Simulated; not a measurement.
# TmCd, r2SCAN: a self-consistent calculation at fixed positions

Program: an electronic-structure code (development build), plane waves with its own PAW datasets. The cell is a known structure type with other elements put in, then strained and with its atoms displaced. It was generated, and needn't be a real material.

## Input

Lengths are in Å, energies in eV and positions fractional. Keys for the starting density, mixing and convergence are left out.

```yaml
crystal:
  lattice:
    - [3.619314, -0.002666, -0.016854]
    - [-0.002666, 3.583941, 0.036281]
    - [-0.016854, 0.036281, 3.617797]
  atoms:
    - { symbol: Tm, position: [0.49546, 0.481143, 0.532853] }
    - { symbol: Cd, position: [0.97895, 0.998491, 0.994385] }
kpoints:
  mp_grid: { grid: [5, 5, 5], shift: [0.0, 0.0, 0.0] }
magnetization:
  spin_polarized: false
scf:
  occupations: { method: gaussian, width: 0.0281 }
  lower_state_search: standard
hamiltonian:
  pseudopotentials: { kind: paw }
  xc: r2scan
basis:
  ecutwfc: 500
```

## Result

- Free energy: -21190.7140 eV per cell, -10595.3570 eV per atom (its zero depends on the PAW datasets)
- Energy extrapolated to zero smearing: -21190.7107 eV per cell
- Valence electrons: 43
- k-points at the start of the run: 63
- Spin: not polarised

Electrons near each atom are the smooth valence density's integral over a sphere (radii in Å: Tm 1.40, Cd 1.40). The spheres may overlap, only waves up to 11 Å⁻¹ are summed, and the values aren't ionic charges.

| Atom | Electrons |
|---|---|
| Tm 1 | 20.88 |
| Cd 2 | 18.97 |

Long-wave Fourier components of the smooth valence density, as its integral over the cell times exp(-iG·r), in electrons:

| h k l | d, Å | Re | Im |
|---|---|---|---|
| 1 0 0 | 3.619 | -2.40 | 1.50 |
| 0 0 1 | 3.617 | -1.92 | 4.11 |
| 0 1 0 | 3.583 | -2.15 | -1.91 |
| 0 1 1 | 2.572 | 26.2 | -0.72 |
| 1 0 -1 | 2.570 | 25.8 | 4.49 |
| 1 -1 0 | 2.548 | 25.9 | 0.17 |
| 1 0 1 | 2.547 | 25.7 | -0.54 |
| 1 1 0 | 2.545 | 25.8 | 3.76 |
| 0 1 -1 | 2.520 | 25.1 | 4.21 |
| 1 -1 -1 | 2.104 | -2.59 | -0.59 |
| 1 1 1 | 2.089 | -2.76 | 2.43 |
| 1 1 -1 | 2.074 | -1.93 | -3.21 |
| 1 -1 1 | 2.063 | -2.23 | 5.04 |
| 2 0 0 | 1.810 | 18.3 | 2.71 |

This state isn't known to be the ground state.
